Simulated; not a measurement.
# Ge2Au2Y2, a composed functional: a self-consistent calculation at fixed positions

Program: an electronic-structure code (development build), plane waves with its own PAW datasets. The cell is strained, with displaced atoms. It was generated, and needn't be a real material.

## Input

Lengths are in Å, energies in eV and positions fractional. Keys for the starting density, mixing and convergence are left out.

```yaml
crystal:
  lattice:
    - [2.140559, 3.681098, -0.008531]
    - [-2.137562, 3.679368, -0.005314]
    - [-0.005332, -0.013248, 7.068142]
  atoms:
    - { symbol: Ge, position: [0.357879, 0.353482, 0.819555] }
    - { symbol: Ge, position: [0.648596, 0.657034, 0.304878] }
    - { symbol: Au, position: [0.306468, 0.314312, 0.255989] }
    - { symbol: Au, position: [0.651466, 0.662336, 0.745626] }
    - { symbol: "Y", position: [0.954289, 0.032957, 0.024609] }
    - { symbol: "Y", position: [0.050313, 0.030877, 0.525104] }
kpoints:
  mp_grid: { grid: [3, 3, 2], shift: [0, 0, 0] }
magnetization:
  spin_polarized: false
scf:
  occupations: { method: fermi_dirac }
hamiltonian:
  pseudopotentials: { kind: paw }
  xc:
    exchange: pbe
    correlation: pbe
    exx: { coeff: 0.253, omega: 0.284 }
basis:
  ecutwfc: 420
```

## Result

The hybrid ran on the mesh above. Its free energy and density were then corrected to a 5×5×3 mesh, by adding the change that a PBE run showed between the two meshes.

- Free energy: -42602.1772 eV per cell, -7100.3629 eV per atom (its zero depends on the PAW datasets)
- Valence electrons: 88
- k-points at the start of the run: 10
- Spin: not polarised

Electrons near each atom are the smooth valence density's integral over a sphere (radii in Å: Ge 1.40, Au 1.40, Y 1.40). The spheres may overlap, only waves up to 11 Å⁻¹ are summed, and the values aren't ionic charges.

| Atom | Electrons |
|---|---|
| Ge 1 | 13.49 |
| Ge 2 | 13.44 |
| Au 3 | 18.31 |
| Au 4 | 18.28 |
| Y 5 | 9.03 |
| Y 6 | 9.06 |

Long-wave Fourier components of the smooth valence density, as the integral over the cell of the density times exp(-iG·r), in electrons:

| h k l | d, Å | Re | Im |
|---|---|---|---|
| 0 0 1 | 7.068 | -0.02 | -0.41 |
| 1 0 0 | 3.700 | -13.6 | -1.62 |
| 0 1 0 | 3.697 | -12.4 | -3.14 |
| 1 1 0 | 3.680 | -9.48 | -5.55 |
| 0 0 2 | 3.534 | -29.5 | 11.3 |
| 1 0 -1 | 3.282 | 6.44 | 0.44 |
| 0 1 -1 | 3.277 | 6.66 | -4.36 |
| 0 1 1 | 3.275 | -7.34 | -8.23 |
| 1 0 1 | 3.274 | -6.90 | -5.61 |
| 1 1 -1 | 3.269 | -1.45 | 5.53 |
| 1 1 1 | 3.259 | 4.08 | 15.9 |
| 1 0 -2 | 2.560 | 22.6 | 10.1 |
| 0 1 -2 | 2.555 | 22.8 | 7.65 |
| 0 1 2 | 2.554 | 25.4 | -11.8 |

This state isn't known to be the ground state.
